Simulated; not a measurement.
# O10Sr2CsTa3, a composed functional: a self-consistent calculation at fixed positions

Program: an electronic-structure code (development build), plane waves with its own PAW datasets. The cell is strained, with displaced atoms. It was generated, and needn't be a real material.

## Input

Lengths are in Å, energies in eV and positions fractional. Keys for the starting density, mixing and convergence are left out.

```yaml
crystal:
  lattice:
    - [3.95978698, 0.05879414, 0.03390406]
    - [0.05879414, 3.79454626, 0.03634577]
    - [0.13509363, 0.14482283, 15.01921576]
  atoms:
    - { symbol: O, position: [0.99606211, 0.50008334, 0.2548461] }
    - { symbol: O, position: [0.49863001, 0.00627651, 0.25748065] }
    - { symbol: O, position: [0.98809954, 0.50550202, 0.743314] }
    - { symbol: O, position: [0.50018235, 0.00058875, 0.7429867] }
    - { symbol: Sr, position: [0.50098102, 0.507243, 0.14385908] }
    - { symbol: Sr, position: [0.49643153, 0.51315316, 0.86003424] }
    - { symbol: O, position: [0.00479028, 0.99888091, 0.39740479] }
    - { symbol: O, position: [0.00015082, 0.00987733, 0.6027478] }
    - { symbol: Cs, position: [0.50038144, 0.50792224, 0.49962297] }
    - { symbol: Ta, position: [0.00336155, 0.00227288, 0.28271036] }
    - { symbol: Ta, position: [0.98817194, 0.99841164, 0.71853891] }
    - { symbol: O, position: [0.00376988, 0.00655685, 0.12715235] }
    - { symbol: O, position: [0.01099345, 0.98826534, 0.8697337] }
    - { symbol: O, position: [0.99559694, 0.49792296, 0.99981123] }
    - { symbol: O, position: [0.50717199, 0.99664381, 0.00208852] }
    - { symbol: Ta, position: [0.01339639, 0.00910612, 0.00108062] }
kpoints:
  mp_grid: { grid: [5, 5, 2], shift: [0.5, 0.0, 0.5] }
magnetization:
  spin_polarized: false
scf:
  occupations: { method: fermi_dirac, width: 0.0542 }
  lower_state_search: "off"
hamiltonian:
  pseudopotentials: { kind: paw }
  xc: { exchange: b88, correlation: pbe }
basis:
  ecutwfc: 420
```

## Result

- Free energy: -48421.3076 eV per cell, -3026.3317 eV per atom (its zero depends on the PAW datasets)
- Energy extrapolated to zero smearing: -48421.3076 eV per cell
- Valence electrons: 128
- k-points at the start of the run: 25
- Spin: not polarised

Electrons near each atom are the smooth valence density's integral over a sphere (radii in Å: O 0.95, Sr 1.40, Cs 1.40, Ta 1.40). The spheres may overlap, only waves up to 11 Å⁻¹ are summed, and the values aren't ionic charges.

| Atom | Electrons |
|---|---|
| O 1 | 5.87 |
| O 2 | 5.80 |
| O 3 | 5.87 |
| O 4 | 5.80 |
| Sr 5 | 8.12 |
| Sr 6 | 8.11 |
| O 7 | 5.81 |
| O 8 | 5.80 |
| Cs 9 | 6.71 |
| Ta 10 | 12.40 |
| Ta 11 | 12.41 |
| O 12 | 5.80 |
| O 13 | 5.76 |
| O 14 | 5.92 |
| O 15 | 5.83 |
| Ta 16 | 12.46 |

Long-wave Fourier components of the smooth valence density, as the integral over the cell of the density times exp(-iG·r), in electrons:

| h k l | d, Å | Re | Im |
|---|---|---|---|
| 0 0 1 | 15.015 | 20.6 | -0.19 |
| 0 0 2 | 7.508 | -14.6 | -0.14 |
| 0 0 3 | 5.005 | 11.1 | -0.32 |
| 1 0 0 | 3.958 | 28.8 | -0.14 |
| 1 0 1 | 3.844 | -0.08 | -0.51 |
| 1 0 -1 | 3.811 | 1.63 | -0.87 |
| 0 1 0 | 3.793 | 28.5 | 0.36 |
| 0 0 4 | 3.754 | 24.0 | -0.27 |
| 0 1 1 | 3.694 | -0.40 | 0.26 |
| 0 1 -1 | 3.661 | 1.42 | 0.12 |
| 1 0 2 | 3.526 | -4.81 | -1.21 |
| 1 0 -2 | 3.477 | -6.35 | -1.00 |
| 0 1 2 | 3.411 | -6.38 | -0.45 |
| 0 1 -2 | 3.360 | -4.28 | -0.29 |

This state isn't known to be the ground state.
